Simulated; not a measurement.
# BC4AlGeCl12, PBE: a self-consistent calculation at fixed positions

Program: an electronic-structure code (development build), plane waves with its own PAW datasets. The system is an isolated atom, molecule or cluster in a periodic box.

## Input

Lengths are in Å, energies in eV and positions fractional. Keys for the starting density, mixing and convergence are left out.

```yaml
crystal:
  lattice:
    - [16.71397, 0.0, 0.0]
    - [0.0, 17.212043, 0.0]
    - [0.0, 0.0, 17.691083]
  atoms:
    - { symbol: B, position: [0.449272075, 0.581736734, 0.374772242] }
    - { symbol: C, position: [0.485671605, 0.494693144, 0.364147766] }
    - { symbol: Al, position: [0.499662595, 0.447882937, 0.46328928] }
    - { symbol: C, position: [0.355130773, 0.601557113, 0.380533102] }
    - { symbol: C, position: [0.464772718, 0.502025213, 0.553810411] }
    - { symbol: Ge, position: [0.408887098, 0.447798944, 0.611579515] }
    - { symbol: C, position: [0.58734316, 0.368134585, 0.466409086] }
    - { symbol: Cl, position: [0.524223016, 0.659477066, 0.391837539] }
    - { symbol: Cl, position: [0.420373837, 0.433707874, 0.316881205] }
    - { symbol: Cl, position: [0.582259611, 0.495309589, 0.316107927] }
    - { symbol: Cl, position: [0.315400601, 0.594072133, 0.290667775] }
    - { symbol: Cl, position: [0.307660452, 0.542845404, 0.438733907] }
    - { symbol: Cl, position: [0.339568399, 0.701242461, 0.416973655] }
    - { symbol: Cl, position: [0.484953468, 0.593246586, 0.574257015] }
    - { symbol: Cl, position: [0.377894182, 0.324667212, 0.585390868] }
    - { symbol: Cl, position: [0.351643351, 0.497651367, 0.709332225] }
    - { symbol: Cl, position: [0.594825326, 0.327181062, 0.56855542] }
    - { symbol: Cl, position: [0.692339548, 0.41642644, 0.455658655] }
    - { symbol: Cl, position: [0.575517702, 0.298757539, 0.409339398] }
kpoints:
  mp_grid: { grid: [1, 1, 1], shift: [0.0, 0.0, 0.0] }
magnetization:
  spin_polarized: false
scf:
  occupations: { method: fermi_dirac }
  lower_state_search: "off"
hamiltonian:
  pseudopotentials: { kind: paw }
  xc: pbe
basis:
  ecutwfc: 420
```

## Result

- Free energy: -18946.1609 eV per cell, -997.1664 eV per atom (its zero depends on the PAW datasets)
- Energy extrapolated to zero smearing: -18946.1608 eV per cell
- Valence electrons: 120
- k-points at the start of the run: 1
- Spin: not polarised

Electrons near each atom are the smooth valence density's integral over a sphere (radii in Å: B 1.15, C 1.06, Al 1.40, Ge 1.40, Cl 1.28). The spheres may overlap, only waves up to 11 Å⁻¹ are summed, and the values aren't ionic charges.

| Atom | Electrons |
|---|---|
| B 1 | 3.24 |
| C 2 | 4.21 |
| Al 3 | 2.60 |
| C 4 | 4.40 |
| C 5 | 4.36 |
| Ge 6 | 13.64 |
| C 7 | 4.12 |
| Cl 8 | 6.25 |
| Cl 9 | 6.40 |
| Cl 10 | 6.28 |
| Cl 11 | 6.39 |
| Cl 12 | 6.52 |
| Cl 13 | 6.27 |
| Cl 14 | 6.48 |
| Cl 15 | 6.15 |
| Cl 16 | 6.20 |
| Cl 17 | 6.19 |
| Cl 18 | 6.18 |
| Cl 19 | 6.61 |

Long-wave Fourier components of the smooth valence density, as its integral over the cell times exp(-iG·r), in electrons:

| h k l | d, Å | Re | Im |
|---|---|---|---|
| 0 0 1 | 17.691 | -85.6 | -17.9 |
| 0 1 0 | 17.212 | -89.8 | -7.97 |
| 1 0 0 | 16.714 | -88.0 | -25.3 |
| 0 1 1 | 12.337 | 74.0 | 20.8 |
| 0 1 -1 | 12.337 | 49.0 | -3.15 |
| 1 0 1 | 12.149 | 65.2 | 24.2 |
| 1 0 -1 | 12.149 | 61.6 | 1.37 |
| 1 1 0 | 11.991 | 81.1 | 29.8 |
| 1 -1 0 | 11.991 | 50.4 | 13.6 |
| 1 1 1 | 9.926 | -67.9 | -37.0 |
| 1 1 -1 | 9.926 | -47.6 | 0.27 |
| 1 -1 1 | 9.926 | -29.1 | 0.32 |
| 1 -1 -1 | 9.926 | -37.4 | -7.20 |
| 0 0 2 | 8.845 | 19.0 | 16.6 |

This state isn't known to be the ground state.
